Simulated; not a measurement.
# Cu2P2Na4, BLYP: a self-consistent calculation at fixed positions

Program: an electronic-structure code (development build), plane waves with its own PAW datasets. The cell is strained, with displaced atoms. It was generated, and needn't be a real material.

## Input

Lengths are in Å, energies in eV and positions fractional. Keys for the starting density, mixing and convergence are left out.

```yaml
crystal:
  lattice:
    - [4.310818, 3.478138, -0.019861]
    - [4.298363, -3.462669, -0.014138]
    - [0.020784, 0.004345, -5.289889]
  atoms:
    - { symbol: Cu, position: [0.496735, 0.480891, 0.945919] }
    - { symbol: Cu, position: [0.476214, 0.481715, 0.448142] }
    - { symbol: P, position: [0.284709, 0.760057, 0.771417] }
    - { symbol: P, position: [0.759879, 0.227689, 0.290959] }
    - { symbol: Na, position: [0.69373, 0.946994, 0.767532] }
    - { symbol: Na, position: [0.320937, 0.01455, 0.206582] }
    - { symbol: Na, position: [0.957708, 0.694378, 0.22835] }
    - { symbol: Na, position: [0.044732, 0.338585, 0.750514] }
kpoints:
  mp_grid: { grid: [4, 4, 4], shift: [0.0, 0.0, 0.0] }
magnetization:
  spin_polarized: false
scf:
  occupations: { method: fermi_dirac }
  lower_state_search: "off"
hamiltonian:
  pseudopotentials: { kind: paw }
  xc: blyp
basis:
  ecutwfc: 420
```

## Result

- Free energy: -20747.8809 eV per cell, -2593.4851 eV per atom (its zero depends on the PAW datasets)
- Energy extrapolated to zero smearing: -20747.8798 eV per cell
- Valence electrons: 84
- k-points at the start of the run: 36
- Spin: not polarised

Electrons near each atom are the smooth valence density's integral over a sphere (radii in Å: Cu 1.40, P 1.39, Na 1.40). The spheres may overlap, only waves up to 11 Å⁻¹ are summed, and the values aren't ionic charges.

| Atom | Electrons |
|---|---|
| Cu 1 | 18.87 |
| Cu 2 | 18.81 |
| P 3 | 4.95 |
| P 4 | 4.72 |
| Na 5 | 8.33 |
| Na 6 | 8.36 |
| Na 7 | 8.29 |
| Na 8 | 8.28 |

Long-wave Fourier components of the smooth valence density, as the integral over the cell of the density times exp(-iG·r), in electrons:

| h k l | d, Å | Re | Im |
|---|---|---|---|
| 1 0 0 | 5.413 | -26.0 | -2.69 |
| 0 1 0 | 5.394 | -25.2 | -1.46 |
| 0 0 1 | 5.290 | 3.55 | 0.62 |
| 1 1 0 | 4.304 | 20.2 | 6.48 |
| 1 0 1 | 3.795 | -4.71 | -0.43 |
| 0 1 1 | 3.784 | 6.83 | 0.13 |
| 1 0 -1 | 3.772 | 4.03 | 0.58 |
| 0 1 -1 | 3.770 | -2.16 | 3.94 |
| 1 -1 0 | 3.470 | 20.8 | 0.12 |
| 1 1 1 | 3.352 | -1.41 | -3.98 |
| 1 1 -1 | 3.326 | -2.50 | -0.33 |
| 1 -1 1 | 2.904 | -25.2 | -2.67 |
| 1 -1 -1 | 2.900 | 23.9 | -4.49 |
| 2 0 0 | 2.706 | 26.5 | 6.07 |

This state isn't known to be the ground state.
